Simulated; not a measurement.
# NiCa2N2, a composed functional: a self-consistent calculation at fixed positions

Program: an electronic-structure code (development build), plane waves with its own PAW datasets. The cell is strained, with displaced atoms. It was generated, and needn't be a real material.

## Input

Lengths are in Å, energies in eV and positions fractional. Keys for the starting density, mixing and convergence are left out.

```yaml
crystal:
  lattice:
    - [-0.005142, 3.650204, 0.069861]
    - [3.523315, -0.005142, -0.0121]
    - [1.77974, 1.703282, -6.143195]
  atoms:
    - { symbol: Ni, position: [0.021415, 0.993824, 0.00955], spin: 2.0 }
    - { symbol: Ca, position: [0.372021, 0.330597, 0.30458], spin: 0.0 }
    - { symbol: Ca, position: [0.655699, 0.665183, 0.695072], spin: 0.0 }
    - { symbol: "N", position: [0.16573, 0.138249, 0.711529], spin: 0.0 }
    - { symbol: "N", position: [0.856769, 0.897302, 0.28041], spin: 0.0 }
kpoints:
  mp_grid: { grid: [3, 3, 2], shift: [0, 0, 0] }
magnetization:
  spin_polarized: true
scf:
  occupations: { method: fermi_dirac }
hamiltonian:
  pseudopotentials: { kind: paw }
  xc: { exchange: pbesol, correlation: pbesol, exx: { coeff: 0.059 } }
basis:
  ecutwfc: 420
```

## Result

The hybrid ran on the mesh above. Its free energy and density were then corrected to a 5×5×3 mesh, by adding the change that a PBEsol run showed between the two meshes.

- Free energy: -10158.9115 eV per cell, -2031.7823 eV per atom (its zero depends on the PAW datasets)
- Valence electrons: 48
- k-points at the start of the run: 10
- Spin: collinear
- Total spin moment of the cell: about 2.2 μB

Electrons near each atom are the smooth valence density's integral over a sphere (radii in Å: Ni 1.38, Ca 1.40, N 1.02). The spheres may overlap, only waves up to 11 Å⁻¹ are summed, and the values aren't ionic charges. The spin moments are the program's own, from other spheres that don't overlap.

| Atom | Electrons | Spin moment, μB |
|---|---|---|
| Ni 1 | 18.41 | 1.02 |
| Ca 2 | 8.59 | 0.02 |
| Ca 3 | 8.57 | 0.02 |
| N 4 | 4.77 | 0.27 |
| N 5 | 4.91 | 0.27 |

Long-wave Fourier components of the smooth valence density, as its integral over the cell times exp(-iG·r), in electrons:

| h k l | d, Å | Re | Im |
|---|---|---|---|
| 0 0 1 | 6.169 | 8.95 | -1.03 |
| 1 0 0 | 3.536 | 10.8 | -1.58 |
| 1 0 1 | 3.462 | 12.9 | -2.46 |
| 0 1 1 | 3.394 | 10.1 | -0.74 |
| 0 1 0 | 3.382 | 13.6 | -0.16 |
| 0 0 2 | 3.084 | -1.82 | -2.03 |
| 1 0 -1 | 2.783 | 16.9 | -1.27 |
| 0 1 2 | 2.684 | 16.4 | -0.53 |
| 1 0 2 | 2.678 | 16.9 | -3.97 |
| 0 1 -1 | 2.667 | 17.6 | 2.10 |
| 1 -1 0 | 2.538 | 27.2 | -2.81 |
| 1 1 1 | 2.531 | 27.4 | -3.51 |
| 1 -1 -1 | 2.373 | 7.71 | -1.18 |
| 1 1 0 | 2.360 | 7.53 | -0.68 |

This state isn't known to be the ground state.
